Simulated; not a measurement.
# Yb2Co4, PBE: a self-consistent calculation at fixed positions

Program: an electronic-structure code (development build), plane waves with its own PAW datasets. The cell matches entry 1524592 of the Crystallography Open Database, at 0.992 times its volume per atom.

## Input

Lengths are in Å, energies in eV and positions fractional. Keys for the starting density, mixing and convergence are left out.

```yaml
crystal:
  lattice:
    - [0.0, 3.550507, 3.550507]
    - [3.550507, 0.0, 3.550507]
    - [3.550507, 3.550507, 0.0]
  atoms:
    - { symbol: Yb, position: [0.0, 0.0, 0.0] }
    - { symbol: Yb, position: [0.25, 0.25, 0.25] }
    - { symbol: Co, position: [0.625, 0.625, 0.625] }
    - { symbol: Co, position: [0.125, 0.625, 0.625] }
    - { symbol: Co, position: [0.625, 0.625, 0.125] }
    - { symbol: Co, position: [0.625, 0.125, 0.625] }
kpoints:
  mp_grid: { grid: [5, 5, 5], shift: [0.0, 0.0, 0.0] }
magnetization:
  spin_polarized: false
scf:
  occupations: { method: fermi_dirac }
  lower_state_search: "off"
hamiltonian:
  pseudopotentials: { kind: paw }
  xc: pbe
basis:
  ecutwfc: 420
```

## Result

- Free energy: -48094.9164 eV per cell, -8015.8194 eV per atom (its zero depends on the PAW datasets)
- Energy extrapolated to zero smearing: -48094.6264 eV per cell
- Valence electrons: 116
- k-points at the start of the run: 10
- Spin: not polarised

Electrons near each atom are the smooth valence density's integral over a sphere (radii in Å: Yb 1.40, Co 1.39). The spheres may overlap, only waves up to 11 Å⁻¹ are summed, and the values aren't ionic charges.

| Atom | Electrons |
|---|---|
| Yb 1 | 22.13 |
| Yb 2 | 22.13 |
| Co 3 | 16.79 |
| Co 4 | 16.79 |
| Co 5 | 16.79 |
| Co 6 | 16.79 |

Long-wave Fourier components of the smooth valence density, as its integral over the cell times exp(-iG·r), in electrons:

| h k l | d, Å | Re | Im |
|---|---|---|---|
| 0 0 1 | 4.100 | -1.14 | 1.14 |
| 0 1 0 | 4.100 | -1.14 | 1.14 |
| 1 0 0 | 4.100 | -1.14 | 1.14 |
| 1 1 1 | 4.100 | -1.14 | -1.14 |
| 0 1 -1 | 2.511 | 29.0 | 0.00 |
| 1 0 -1 | 2.511 | 29.0 | 0.00 |
| 1 1 2 | 2.511 | 29.0 | 0.00 |
| 1 2 1 | 2.511 | 29.0 | 0.00 |
| 1 -1 0 | 2.511 | 29.0 | 0.00 |
| 2 1 1 | 2.511 | 29.0 | 0.00 |
| 0 1 2 | 2.141 | 27.0 | 27.0 |
| 0 2 1 | 2.141 | 27.0 | 27.0 |
| 1 0 2 | 2.141 | 27.0 | 27.0 |
| 1 1 -1 | 2.141 | 27.0 | -27.0 |

This state isn't known to be the ground state.
